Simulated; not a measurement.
# Zn8Ag4Au4, r2SCAN: a self-consistent calculation at fixed positions

Program: an electronic-structure code (development build), plane waves with its own PAW datasets. The cell is a slab in vacuum. It was generated, and needn't be a real material.

## Input

Lengths are in Å, energies in eV and positions fractional. Keys for the starting density, mixing and convergence are left out.

```yaml
crystal:
  lattice:
    - [4.376626, 0.0, 0.0]
    - [-2.187308, -3.790582, 0.0]
    - [0.0, 0.0, 30.32907963]
  atoms:
    - { symbol: Zn, position: [0.500623, 0.605579, 0.32509893] }
    - { symbol: Zn, position: [0.790619, 0.216946, 0.44888511] }
    - { symbol: Zn, position: [0.126767, 0.858428, 0.56587665] }
    - { symbol: Zn, position: [0.435447, 0.554093, 0.69194033] }
    - { symbol: Zn, position: [0.799249, 0.27351, 0.28025908] }
    - { symbol: Zn, position: [0.203697, 0.921835, 0.39871355] }
    - { symbol: Zn, position: [0.423865, 0.562417, 0.51214651] }
    - { symbol: Zn, position: [0.76866, 0.190286, 0.63189524] }
    - { symbol: Ag, position: [0.141726, 0.918917, 0.31638718] }
    - { symbol: Ag, position: [0.437057, 0.514508, 0.42498292] }
    - { symbol: Ag, position: [0.841217, 0.230515, 0.5371496] }
    - { symbol: Ag, position: [0.150805, 0.937098, 0.66612021] }
    - { symbol: Au, position: [0.765742, 0.160987, 0.36640816] }
    - { symbol: Au, position: [0.107644, 0.857131, 0.47958358] }
    - { symbol: Au, position: [0.410468, 0.539521, 0.59961864] }
    - { symbol: Au, position: [0.776748, 0.177837, 0.71974092] }
kpoints:
  mp_grid: { grid: [5, 5, 1], shift: [0.0, 0.0, 0.0] }
magnetization:
  spin_polarized: false
scf:
  occupations: { method: fermi_dirac }
  lower_state_search: "off"
hamiltonian:
  pseudopotentials: { kind: paw }
  xc: r2scan
efield:
  axis: 3
  dipole_correction: true
basis:
  ecutwfc: 500
```

## Result

- Free energy: -109673.0219 eV per cell, -6854.5639 eV per atom (its zero depends on the PAW datasets)
- Energy extrapolated to zero smearing: -109672.9505 eV per cell
- Valence electrons: 248
- k-points at the start of the run: 13
- Spin: not polarised

Electrons near each atom are the smooth valence density's integral over a sphere (radii in Å: Zn 1.40, Ag 1.40, Au 1.40). The spheres may overlap, only waves up to 11 Å⁻¹ are summed, and the values aren't ionic charges.

| Atom | Electrons |
|---|---|
| Zn 1 | 11.45 |
| Zn 2 | 11.60 |
| Zn 3 | 11.45 |
| Zn 4 | 11.39 |
| Zn 5 | 11.07 |
| Zn 6 | 11.79 |
| Zn 7 | 11.58 |
| Zn 8 | 11.37 |
| Ag 9 | 18.34 |
| Ag 10 | 18.35 |
| Ag 11 | 18.32 |
| Ag 12 | 18.22 |
| Au 13 | 18.14 |
| Au 14 | 18.09 |
| Au 15 | 17.97 |
| Au 16 | 17.83 |

Long-wave Fourier components of the smooth valence density, as its integral over the cell times exp(-iG·r), in electrons:

| h k l | d, Å | Re | Im |
|---|---|---|---|
| 0 0 1 | 30.329 | -167 | 0.43 |
| 0 0 2 | 15.165 | 15.3 | 5.13 |
| 0 0 3 | 10.110 | 51.3 | -9.31 |
| 0 0 4 | 7.582 | -10.5 | 3.86 |
| 0 0 5 | 6.066 | -34.5 | 4.33 |
| 0 0 6 | 5.055 | 17.1 | -3.78 |
| 0 0 7 | 4.333 | 22.5 | -1.94 |
| 0 0 8 | 3.791 | -26.2 | 0.06 |
| 1 0 0 | 3.791 | 4.04 | -1.59 |
| 0 1 0 | 3.791 | 15.3 | -13.3 |
| 1 -1 0 | 3.790 | -13.8 | 11.3 |
| 1 0 1 | 3.761 | -1.76 | 6.71 |
| 1 0 -1 | 3.761 | -2.82 | 10.9 |
| 0 1 1 | 3.761 | -0.71 | -0.41 |

This state isn't known to be the ground state.
